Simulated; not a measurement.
# Hg8Br8Ag8S8, PBEsol: a self-consistent calculation at fixed positions

Program: an electronic-structure code (development build), plane waves with its own PAW datasets. The cell is a slab in vacuum. It was generated, and needn't be a real material.

## Input

Lengths are in Å, energies in eV and positions fractional. Keys for the starting density, mixing and convergence are left out.

```yaml
crystal:
  lattice:
    - [9.861212, 0.0, 0.0]
    - [-0.05138, -9.541881, 0.0]
    - [0.0, 0.0, 24.36617101]
  atoms:
    - { symbol: Hg, position: [0.253202, 0.75379, 0.35120594] }
    - { symbol: Hg, position: [0.233076, 0.734463, 0.54848159] }
    - { symbol: Hg, position: [0.740993, 0.22184, 0.3568618] }
    - { symbol: Hg, position: [0.752515, 0.170508, 0.55312745] }
    - { symbol: Br, position: [0.24844, 0.949661, 0.4526743] }
    - { symbol: Br, position: [0.235593, 0.957237, 0.64430525] }
    - { symbol: Br, position: [0.743495, 0.013194, 0.4618968] }
    - { symbol: Br, position: [0.760417, 0.99011, 0.6511557] }
    - { symbol: Br, position: [0.249957, 0.45562, 0.44940314] }
    - { symbol: Br, position: [0.203351, 0.438607, 0.64489845] }
    - { symbol: Br, position: [0.745524, 0.495442, 0.45220837] }
    - { symbol: Br, position: [0.779955, 0.461613, 0.64440573] }
    - { symbol: Ag, position: [0.064317, 0.162954, 0.4607759] }
    - { symbol: Ag, position: [0.085584, 0.156589, 0.64084727] }
    - { symbol: Ag, position: [0.437029, 0.181616, 0.45912209] }
    - { symbol: Ag, position: [0.388478, 0.139821, 0.64630962] }
    - { symbol: Ag, position: [0.564692, 0.763733, 0.45666444] }
    - { symbol: Ag, position: [0.569168, 0.733725, 0.64142484] }
    - { symbol: Ag, position: [0.927327, 0.766289, 0.45187791] }
    - { symbol: Ag, position: [0.921534, 0.753107, 0.64070139] }
    - { symbol: S, position: [0.999746, 0.714906, 0.35794921] }
    - { symbol: S, position: [0.997475, 0.708283, 0.55019569] }
    - { symbol: S, position: [0.496043, 0.741063, 0.36329321] }
    - { symbol: S, position: [0.49805, 0.73922, 0.55647824] }
    - { symbol: S, position: [0.47411, 0.222639, 0.3611318] }
    - { symbol: S, position: [0.501971, 0.22249, 0.55009372] }
    - { symbol: S, position: [0.00797, 0.239987, 0.34884431] }
    - { symbol: S, position: [0.997716, 0.235066, 0.54168249] }
    - { symbol: Hg, position: [0.984108, 0.489605, 0.35154013] }
    - { symbol: Hg, position: [0.988808, 0.486109, 0.54674069] }
    - { symbol: Hg, position: [0.494026, 0.503915, 0.36124195] }
    - { symbol: Hg, position: [0.50733, 0.458936, 0.54503329] }
kpoints:
  mp_grid: { grid: [2, 2, 1], shift: [0.0, 0.0, 0.0] }
magnetization:
  spin_polarized: false
scf:
  occupations: { method: fermi_dirac }
  lower_state_search: "off"
hamiltonian:
  pseudopotentials: { kind: paw }
  xc: pbesol
efield:
  axis: 3
  dipole_correction: true
  amplitude: 0.027
basis:
  ecutwfc: 420
```

## Result

- Free energy: -198493.3060 eV per cell, -6202.9158 eV per atom (its zero depends on the PAW datasets)
- Energy extrapolated to zero smearing: -198493.3017 eV per cell
- Valence electrons: 416
- k-points at the start of the run: 4
- Spin: not polarised

Electrons near each atom are the smooth valence density's integral over a sphere (radii in Å: Hg 1.40, Br 1.40, Ag 1.40, S 1.32). The spheres may overlap, only waves up to 11 Å⁻¹ are summed, and the values aren't ionic charges.

| Atom | Electrons |
|---|---|
| Hg 1 | 18.52 |
| Hg 2 | 18.53 |
| Hg 3 | 18.41 |
| Hg 4 | 18.53 |
| Br 5 | 6.02 |
| Br 6 | 6.27 |
| Br 7 | 6.03 |
| Br 8 | 5.97 |
| Br 9 | 5.98 |
| Br 10 | 5.98 |
| Br 11 | 5.98 |
| Br 12 | 5.96 |
| Ag 13 | 18.08 |
| Ag 14 | 17.96 |
| Ag 15 | 18.06 |
| Ag 16 | 18.01 |
| Ag 17 | 17.98 |
| Ag 18 | 18.00 |
| Ag 19 | 17.94 |
| Ag 20 | 17.91 |
| S 21 | 5.48 |
| S 22 | 5.73 |
| S 23 | 5.42 |
| S 24 | 5.35 |
| S 25 | 5.09 |
| S 26 | 5.44 |
| S 27 | 5.14 |
| S 28 | 5.48 |
| Hg 29 | 18.77 |
| Hg 30 | 18.81 |
| Hg 31 | 18.57 |
| Hg 32 | 18.55 |

Long-wave Fourier components of the smooth valence density, as the integral over the cell of the density times exp(-iG·r), in electrons:

| h k l | d, Å | Re | Im |
|---|---|---|---|
| 0 0 1 | 24.366 | -325 | 2.79 |
| 0 0 2 | 12.183 | 121 | -5.61 |
| 1 0 0 | 9.861 | 5.49 | -1.26 |
| 0 1 0 | 9.542 | -23.8 | 3.67 |
| 1 0 1 | 9.141 | -0.58 | 3.59 |
| 1 0 -1 | 9.141 | -5.10 | -4.96 |
| 0 1 1 | 8.885 | 17.3 | 27.6 |
| 0 1 -1 | 8.885 | 18.8 | -31.6 |
| 0 0 3 | 8.122 | 50.4 | 7.02 |
| 1 0 2 | 7.665 | -5.08 | -3.77 |
| 1 0 -2 | 7.665 | 0.83 | 12.5 |
| 0 1 2 | 7.512 | -4.90 | -29.0 |
| 0 1 -2 | 7.512 | -4.63 | 24.8 |
| 1 -1 0 | 6.876 | -14.0 | -8.32 |

This state isn't known to be the ground state.
